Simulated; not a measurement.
# Pd5Sn, HSE06: a self-consistent calculation at fixed positions

Program: an electronic-structure code (development build), plane waves with its own PAW datasets. The cell is a known structure type with other elements put in, then strained and with its atoms displaced. It was generated, and needn't be a real material.

## Input

Lengths are in Å, energies in eV and positions fractional. Keys for the starting density, mixing and convergence are left out.

```yaml
crystal:
  lattice:
    - [2.229137, 4.025632, 0.008619]
    - [-2.399012, 4.123709, -0.003027]
    - [-2.33146, 1.410288, 4.378237]
  atoms:
    - { symbol: Pd, position: [0.667273, 0.682841, 0.006341], spin: 1.0 }
    - { symbol: Pd, position: [0.333255, 0.344601, 0.987217], spin: 1.0 }
    - { symbol: Sn, position: [0.988507, 0.013275, 0.996003] }
    - { symbol: Pd, position: [0.518684, 0.662508, 0.49293], spin: 1.0 }
    - { symbol: Pd, position: [0.802967, 0.00868, 0.486191], spin: 1.0 }
    - { symbol: Pd, position: [0.179928, 0.327497, 0.487405], spin: 1.0 }
kpoints:
  mp_grid: { grid: [3, 3, 3], shift: [0, 0, 0] }
magnetization:
  spin_polarized: true
scf:
  occupations: { method: gaussian, width: 0.1453 }
hamiltonian:
  pseudopotentials: { kind: paw }
  xc: hse06
basis:
  ecutwfc: 420
```

## Result

The hybrid ran on the mesh above. Its free energy and density were then corrected to a 5×5×4 mesh, by adding the change that a PBE run showed between the two meshes.

- Free energy: -40906.1434 eV per cell, -6817.6906 eV per atom (its zero depends on the PAW datasets)
- Valence electrons: 104
- k-points at the start of the run: 14
- Spin: collinear, with every site's spin moment under 0.01 μB

Electrons near each atom are the smooth valence density's integral over a sphere (radii in Å: Pd 1.40, Sn 1.40). The spheres may overlap, only waves up to 11 Å⁻¹ are summed, and the values aren't ionic charges.

| Atom | Electrons |
|---|---|
| Pd 1 | 17.75 |
| Pd 2 | 17.73 |
| Sn 3 | 12.58 |
| Pd 4 | 17.70 |
| Pd 5 | 17.72 |
| Pd 6 | 17.71 |

Long-wave Fourier components of the smooth valence density, as its integral over the cell times exp(-iG·r), in electrons:

| h k l | d, Å | Re | Im |
|---|---|---|---|
| 0 0 1 | 4.383 | -4.04 | -2.21 |
| 0 1 1 | 3.907 | -2.73 | 1.00 |
| 1 1 0 | 3.888 | -7.14 | 2.04 |
| 1 0 0 | 3.789 | -7.23 | 2.87 |
| 0 1 0 | 3.482 | -3.40 | -0.79 |
| 1 1 1 | 3.464 | -2.37 | 0.68 |
| 1 0 -1 | 3.379 | -2.23 | -1.03 |
| 0 1 2 | 2.559 | 0.09 | -0.12 |
| 1 1 -1 | 2.556 | -0.77 | -0.14 |
| 1 0 1 | 2.533 | 0.51 | -1.25 |
| 1 2 1 | 2.385 | 12.7 | -28.5 |
| 1 -1 -1 | 2.312 | 9.06 | -20.1 |
| 2 1 0 | 2.299 | 11.1 | 21.5 |
| 0 1 -1 | 2.217 | -2.97 | 1.28 |

This state isn't known to be the ground state.
